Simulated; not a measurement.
# SrMg, r2SCAN: a self-consistent calculation at fixed positions

Program: an electronic-structure code (development build), plane waves with its own PAW datasets. The cell matches entry 1522615 of the Crystallography Open Database, at 1.005 times its volume per atom.

## Input

Lengths are in Å, energies in eV and positions fractional. Keys for the starting density, mixing and convergence are left out.

```yaml
crystal:
  lattice:
    - [3.914562, 0.0, 0.0]
    - [0.0, 3.914562, 0.0]
    - [0.0, 0.0, 3.914562]
  atoms:
    - { symbol: Sr, position: [0.5, 0.5, 0.5] }
    - { symbol: Mg, position: [0.0, 0.0, 0.0] }
kpoints:
  mp_grid: { grid: [5, 5, 5], shift: [0.0, 0.0, 0.0] }
magnetization:
  spin_polarized: false
scf:
  occupations: { method: fermi_dirac, width: 0.1224 }
  lower_state_search: "off"
hamiltonian:
  pseudopotentials: { kind: paw }
  xc: r2scan
basis:
  ecutwfc: 500
```

## Result

- Free energy: -5481.4690 eV per cell, -2740.7345 eV per atom (its zero depends on the PAW datasets)
- Energy extrapolated to zero smearing: -5481.4397 eV per cell
- Valence electrons: 20
- k-points at the start of the run: 10
- Spin: not polarised

Electrons near each atom are the smooth valence density's integral over a sphere (radii in Å: Sr 1.40, Mg 1.40). The spheres may overlap, only waves up to 11 Å⁻¹ are summed, and the values aren't ionic charges.

| Atom | Electrons |
|---|---|
| Sr 1 | 8.08 |
| Mg 2 | 8.92 |

Long-wave Fourier components of the smooth valence density, as its integral over the cell times exp(-iG·r), in electrons:

| h k l | d, Å | Re | Im |
|---|---|---|---|
| 0 0 1 | 3.915 | 1.94 | 0.00 |
| 0 1 0 | 3.915 | 1.94 | 0.00 |
| 1 0 0 | 3.915 | 1.94 | 0.00 |
| 0 1 1 | 2.768 | 11.0 | 0.00 |
| 0 1 -1 | 2.768 | 11.0 | 0.00 |
| 1 0 1 | 2.768 | 11.0 | 0.00 |
| 1 0 -1 | 2.768 | 11.0 | 0.00 |
| 1 1 0 | 2.768 | 11.0 | 0.00 |
| 1 -1 0 | 2.768 | 11.0 | 0.00 |
| 1 1 1 | 2.260 | 3.01 | 0.00 |
| 1 1 -1 | 2.260 | 3.01 | 0.00 |
| 1 -1 1 | 2.260 | 3.01 | 0.00 |
| 1 -1 -1 | 2.260 | 3.01 | 0.00 |
| 0 0 2 | 1.957 | 7.90 | 0.00 |

This state isn't known to be the ground state.
